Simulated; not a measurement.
# Tb2Li4Os4, PBE: a self-consistent calculation at fixed positions

Program: an electronic-structure code (development build), plane waves with its own PAW datasets. The cell is a known structure type with other elements put in, at an estimated volume. It was generated, and needn't be a real material.

## Input

Lengths are in Å, energies in eV and positions fractional. Keys for the starting density, mixing and convergence are left out.

```yaml
crystal:
  lattice:
    - [4.04183957, 4.04183957, 0.0]
    - [6.06275886, 2.02091928, -4.74357259]
    - [2.02091928, 6.06275886, -4.74357259]
  atoms:
    - { symbol: Tb, position: [0.0, 0.0, 0.0], spin: 6.0 }
    - { symbol: Tb, position: [0.5, 0.5, 0.5], spin: 6.0 }
    - { symbol: Li, position: [0.2566, 0.1217, 0.1217], spin: 0.0 }
    - { symbol: Li, position: [0.7566, 0.6217, 0.6217], spin: 0.0 }
    - { symbol: Li, position: [0.2434, 0.3783, 0.3783], spin: 0.0 }
    - { symbol: Li, position: [0.7434, 0.8783, 0.8783], spin: 0.0 }
    - { symbol: Os, position: [0.25, 0.0, 0.5], spin: 2.0 }
    - { symbol: Os, position: [0.75, 0.5, 0.0], spin: 2.0 }
    - { symbol: Os, position: [0.25, 0.5, 0.0], spin: 2.0 }
    - { symbol: Os, position: [0.75, 0.0, 0.5], spin: 2.0 }
kpoints:
  mp_grid: { grid: [5, 4, 4], shift: [0.5, 0.0, 0.0] }
magnetization:
  spin_polarized: true
scf:
  occupations: { method: fermi_dirac }
hamiltonian:
  pseudopotentials: { kind: paw }
  xc: pbe
basis:
  ecutwfc: 420
```

## Result

- Free energy: -66239.8283 eV per cell, -6623.9828 eV per atom (its zero depends on the PAW datasets)
- Energy extrapolated to zero smearing: -66239.5050 eV per cell
- Valence electrons: 114
- k-points at the start of the run: 27
- Spin: collinear
- Total spin moment of the cell: about 11.9 μB

Electrons near each atom are the smooth valence density's integral over a sphere (radii in Å: Tb 1.40, Li 1.40, Os 1.40). The spheres may overlap, only waves up to 11 Å⁻¹ are summed, and the values aren't ionic charges. The spin moments are the program's own, from other spheres that don't overlap.

| Atom | Electrons | Spin moment, μB |
|---|---|---|
| Tb 1 | 16.79 | 5.96 |
| Tb 2 | 16.79 | 5.96 |
| Li 3 | 3.89 | 0.01 |
| Li 4 | 3.89 | 0.01 |
| Li 5 | 3.89 | 0.01 |
| Li 6 | 3.89 | 0.01 |
| Os 7 | 14.81 | -0.05 |
| Os 8 | 14.81 | -0.05 |
| Os 9 | 14.81 | -0.05 |
| Os 10 | 14.81 | -0.05 |

Long-wave Fourier components of the smooth valence density, as its integral over the cell times exp(-iG·r), in electrons:

| h k l | d, Å | Re | Im |
|---|---|---|---|
| 0 1 1 | 4.744 | -20.3 | 0.00 |
| 1 1 2 | 3.718 | 20.5 | 0.00 |
| 1 0 1 | 3.718 | 20.5 | 0.00 |
| 1 1 0 | 3.718 | 20.5 | 0.00 |
| 1 2 1 | 3.718 | 20.5 | 0.00 |
| 0 1 -1 | 2.858 | -4.99 | 0.00 |
| 2 2 2 | 2.858 | -4.89 | 0.00 |
| 1 2 3 | 2.491 | 24.2 | 0.00 |
| 1 3 2 | 2.491 | 24.2 | 0.00 |
| 1 0 -1 | 2.491 | 24.2 | 0.00 |
| 1 -1 0 | 2.491 | 24.2 | 0.00 |
| 0 0 2 | 2.448 | 47.6 | 0.00 |
| 0 2 0 | 2.448 | 47.6 | 0.00 |
| 2 3 3 | 2.448 | 47.6 | 0.00 |

This state isn't known to be the ground state. An open f shell has many self-consistent states, and a run often ends in a higher one.
